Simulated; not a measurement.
# SbAgCs2Cl6, PBE: a self-consistent calculation at fixed positions

Program: an electronic-structure code (development build), plane waves with its own PAW datasets. The cell is a known structure type with other elements put in, at an estimated volume. It was generated, and needn't be a real material.

## Input

Lengths are in Å, energies in eV and positions fractional. Keys for the starting density, mixing and convergence are left out.

```yaml
crystal:
  lattice:
    - [0.0, 5.410132, 5.410132]
    - [5.410132, 0.0, 5.410132]
    - [5.410132, 5.410132, 0.0]
  atoms:
    - { symbol: Sb, position: [0.0, 0.0, 0.0] }
    - { symbol: Ag, position: [0.5, 0.5, 0.5] }
    - { symbol: Cs, position: [0.75, 0.75, 0.75] }
    - { symbol: Cs, position: [0.25, 0.25, 0.25] }
    - { symbol: Cl, position: [0.7522, 0.7522, 0.2478] }
    - { symbol: Cl, position: [0.2478, 0.2478, 0.7522] }
    - { symbol: Cl, position: [0.2478, 0.7522, 0.7522] }
    - { symbol: Cl, position: [0.7522, 0.2478, 0.2478] }
    - { symbol: Cl, position: [0.7522, 0.2478, 0.7522] }
    - { symbol: Cl, position: [0.2478, 0.7522, 0.2478] }
kpoints:
  mp_grid: { grid: [3, 3, 3], shift: [0.0, 0.0, 0.0] }
magnetization:
  spin_polarized: false
scf:
  occupations: { method: cold, width: 0.0148 }
  lower_state_search: "off"
hamiltonian:
  pseudopotentials: { kind: paw }
  xc: pbe
basis:
  ecutwfc: 420
```

## Result

- Free energy: -31906.5998 eV per cell, -3190.6600 eV per atom (its zero depends on the PAW datasets)
- Energy extrapolated to zero smearing: -31906.5998 eV per cell
- Valence electrons: 94
- k-points at the start of the run: 4
- Spin: not polarised

Electrons near each atom are the smooth valence density's integral over a sphere (radii in Å: Sb 1.40, Ag 1.40, Cs 1.40, Cl 1.28). The spheres may overlap, only waves up to 11 Å⁻¹ are summed, and the values aren't ionic charges.

| Atom | Electrons |
|---|---|
| Sb 1 | 12.76 |
| Ag 2 | 17.85 |
| Cs 3 | 6.67 |
| Cs 4 | 6.67 |
| Cl 5 | 6.20 |
| Cl 6 | 6.20 |
| Cl 7 | 6.20 |
| Cl 8 | 6.20 |
| Cl 9 | 6.20 |
| Cl 10 | 6.20 |

Long-wave Fourier components of the smooth valence density, as its integral over the cell times exp(-iG·r), in electrons:

| h k l | d, Å | Re | Im |
|---|---|---|---|
| 0 0 1 | 6.247 | -3.82 | 0.00 |
| 0 1 0 | 6.247 | -3.82 | 0.00 |
| 1 0 0 | 6.247 | -3.82 | 0.00 |
| 1 1 1 | 6.247 | -3.82 | 0.00 |
| 0 1 1 | 5.410 | 27.8 | 0.00 |
| 1 0 1 | 5.410 | 27.8 | 0.00 |
| 1 1 0 | 5.410 | 27.8 | 0.00 |
| 0 1 -1 | 3.825 | 24.3 | 0.00 |
| 1 0 -1 | 3.825 | 24.3 | 0.00 |
| 1 -1 0 | 3.825 | 24.3 | 0.00 |
| 1 2 1 | 3.825 | 24.3 | 0.00 |
| 2 1 1 | 3.825 | 24.3 | 0.00 |
| 1 1 2 | 3.825 | 24.3 | 0.00 |
| 0 2 1 | 3.262 | -4.17 | 0.00 |

This state isn't known to be the ground state.
